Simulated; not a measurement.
# Si2EuAu2, r2SCAN: a self-consistent calculation at fixed positions

Program: an electronic-structure code (development build), plane waves with its own PAW datasets. The cell is strained, with displaced atoms. It was generated, and needn't be a real material.

## Input

Lengths are in Å, energies in eV and positions fractional. Keys for the starting density, mixing and convergence are left out.

```yaml
crystal:
  lattice:
    - [-0.013704, 4.373065, 0.02637]
    - [4.343861, -0.013704, 0.003267]
    - [2.161288, 2.149085, -5.003143]
  atoms:
    - { symbol: Si, position: [0.380338, 0.371196, 0.230728] }
    - { symbol: Si, position: [0.627608, 0.592604, 0.755895] }
    - { symbol: Eu, position: [0.976248, 0.006857, 0.02322] }
    - { symbol: Au, position: [0.741767, 0.21272, 0.53596] }
    - { symbol: Au, position: [0.254231, 0.72877, 0.503728] }
kpoints:
  mp_grid: { grid: [5, 5, 4], shift: [0.5, 0.0, 0.0] }
magnetization:
  spin_polarized: false
scf:
  occupations: { method: fermi_dirac }
  lower_state_search: standard
hamiltonian:
  pseudopotentials: { kind: paw }
  xc: r2scan
basis:
  ecutwfc: 500
```

## Result

- Free energy: -36380.8642 eV per cell, -7276.1728 eV per atom (its zero depends on the PAW datasets)
- Energy extrapolated to zero smearing: -36380.8029 eV per cell
- Valence electrons: 63
- k-points at the start of the run: 51
- Spin: not polarised

Electrons near each atom are the smooth valence density's integral over a sphere (radii in Å: Si 1.40, Eu 1.40, Au 1.40). The spheres may overlap, only waves up to 11 Å⁻¹ are summed, and the values aren't ionic charges.

| Atom | Electrons |
|---|---|
| Si 1 | 3.46 |
| Si 2 | 3.69 |
| Eu 3 | 14.69 |
| Au 4 | 18.10 |
| Au 5 | 18.08 |

Long-wave Fourier components of the smooth valence density, as its integral over the cell times exp(-iG·r), in electrons:

| h k l | d, Å | Re | Im |
|---|---|---|---|
| 0 0 1 | 5.018 | -17.5 | 1.99 |
| 1 0 0 | 4.027 | 7.81 | 1.84 |
| 1 0 1 | 3.991 | 7.12 | 0.21 |
| 0 1 0 | 3.989 | 10.3 | -0.62 |
| 0 1 1 | 3.984 | 10.4 | -2.59 |
| 1 -1 0 | 3.091 | -11.8 | 5.69 |
| 1 1 1 | 3.072 | -11.9 | -1.81 |
| 1 0 -1 | 2.673 | 12.0 | 2.84 |
| 0 1 -1 | 2.652 | 6.18 | -0.03 |
| 0 1 2 | 2.648 | 5.66 | -2.42 |
| 1 0 2 | 2.641 | 12.4 | -1.96 |
| 1 -1 -1 | 2.641 | 28.6 | 1.84 |
| 1 1 0 | 2.631 | 28.6 | 4.90 |
| 1 -1 1 | 2.623 | 28.1 | -5.59 |

This state isn't known to be the ground state.
